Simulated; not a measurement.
# F6VRb2Li, a composed functional +U: a self-consistent calculation at fixed positions

Program: an electronic-structure code (development build), plane waves with its own PAW datasets. The cell is a known structure type with other elements put in, at an estimated volume. It was generated, and needn't be a real material.

## Input

Lengths are in Å, energies in eV and positions fractional. Keys for the starting density, mixing and convergence are left out.

```yaml
crystal:
  lattice:
    - [0.0, 5.894841, 0.0]
    - [5.894841, 0.0, 0.0]
    - [2.9474205, 2.9474205, -4.31524313]
  atoms:
    - { symbol: F, position: [0.231, 0.231, 0.538] }
    - { symbol: F, position: [0.769, 0.769, 0.462] }
    - { symbol: V, position: [0.0, 0.0, 0.0], spin: 2.0 }
    - { symbol: Rb, position: [0.75, 0.25, 0.5] }
    - { symbol: Rb, position: [0.25, 0.75, 0.5] }
    - { symbol: F, position: [0.221, 0.221, 0.0] }
    - { symbol: F, position: [0.221, 0.779, 0.0] }
    - { symbol: F, position: [0.779, 0.779, 0.0] }
    - { symbol: F, position: [0.779, 0.221, 0.0] }
    - { symbol: Li, position: [0.5, 0.5, 0.0] }
kpoints:
  mp_grid: { grid: [4, 4, 4], shift: [0.0, 0.0, 0.0] }
magnetization:
  spin_polarized: true
scf:
  occupations: { method: cold, width: 0.0834 }
  lower_state_search: "off"
hamiltonian:
  pseudopotentials: { kind: paw }
  xc:
    exchange: { pbe: { weight: 1.0, kappa: 0.719, mu: 0.1249 } }
    correlation: { pbe: 1.0 }
  hubbard:
    projectors: all-electron-ortho-atomic
    sites: [{ species: V, l: d, u_eff: 3.96 }]
basis:
  ecutwfc: 420
```

## Result

- Free energy: -14307.5420 eV per cell, -1430.7542 eV per atom (its zero depends on the PAW datasets)
- Energy extrapolated to zero smearing: -14307.5420 eV per cell
- Valence electrons: 76
- k-points at the start of the run: 36 (the crystal's symmetry wasn't imposed)
- Spin: collinear
- Total spin moment of the cell: about 2.0 μB

Electrons near each atom are the smooth valence density's integral over a sphere (radii in Å: F 0.96, V 1.40, Rb 1.40, Li 1.40). The spheres may overlap, only waves up to 11 Å⁻¹ are summed, and the values aren't ionic charges. The spin moments are the program's own, from other spheres that don't overlap.

| Atom | Electrons | Spin moment, μB |
|---|---|---|
| F 1 | 6.71 | 0.01 |
| F 2 | 6.71 | 0.01 |
| V 3 | 13.60 | 1.45 |
| Rb 4 | 7.46 | 0.00 |
| Rb 5 | 7.46 | 0.00 |
| F 6 | 6.75 | 0.01 |
| F 7 | 6.75 | 0.01 |
| F 8 | 6.75 | 0.01 |
| F 9 | 6.75 | 0.01 |
| Li 10 | 2.43 | 0.00 |

Eigenvalues of the Hubbard occupation matrices (spin up; spin down):

- V 3 3d: 0.13 0.19 0.24 0.99 0.99; 0.08 0.08 0.10 0.16 0.20

Long-wave Fourier components of the smooth valence density, as its integral over the cell times exp(-iG·r), in electrons:

| h k l | d, Å | Re | Im |
|---|---|---|---|
| 0 1 0 | 4.868 | 14.5 | 0.00 |
| 0 1 1 | 4.868 | 14.5 | 0.00 |
| 1 0 0 | 4.868 | 14.5 | 0.00 |
| 1 0 1 | 4.868 | 14.5 | 0.00 |
| 0 0 1 | 4.315 | 13.1 | 0.00 |
| 1 1 1 | 4.168 | 13.7 | 0.00 |
| 1 -1 0 | 4.168 | 13.7 | 0.00 |
| 1 1 0 | 2.998 | 8.29 | 0.00 |
| 1 1 2 | 2.998 | 8.29 | 0.00 |
| 1 -1 1 | 2.998 | 8.29 | 0.00 |
| 1 -1 -1 | 2.998 | 8.29 | 0.00 |
| 0 2 1 | 2.947 | 8.58 | 0.00 |
| 2 0 1 | 2.947 | 8.58 | 0.00 |
| 0 1 2 | 2.585 | 5.73 | 0.00 |

This state isn't known to be the ground state.
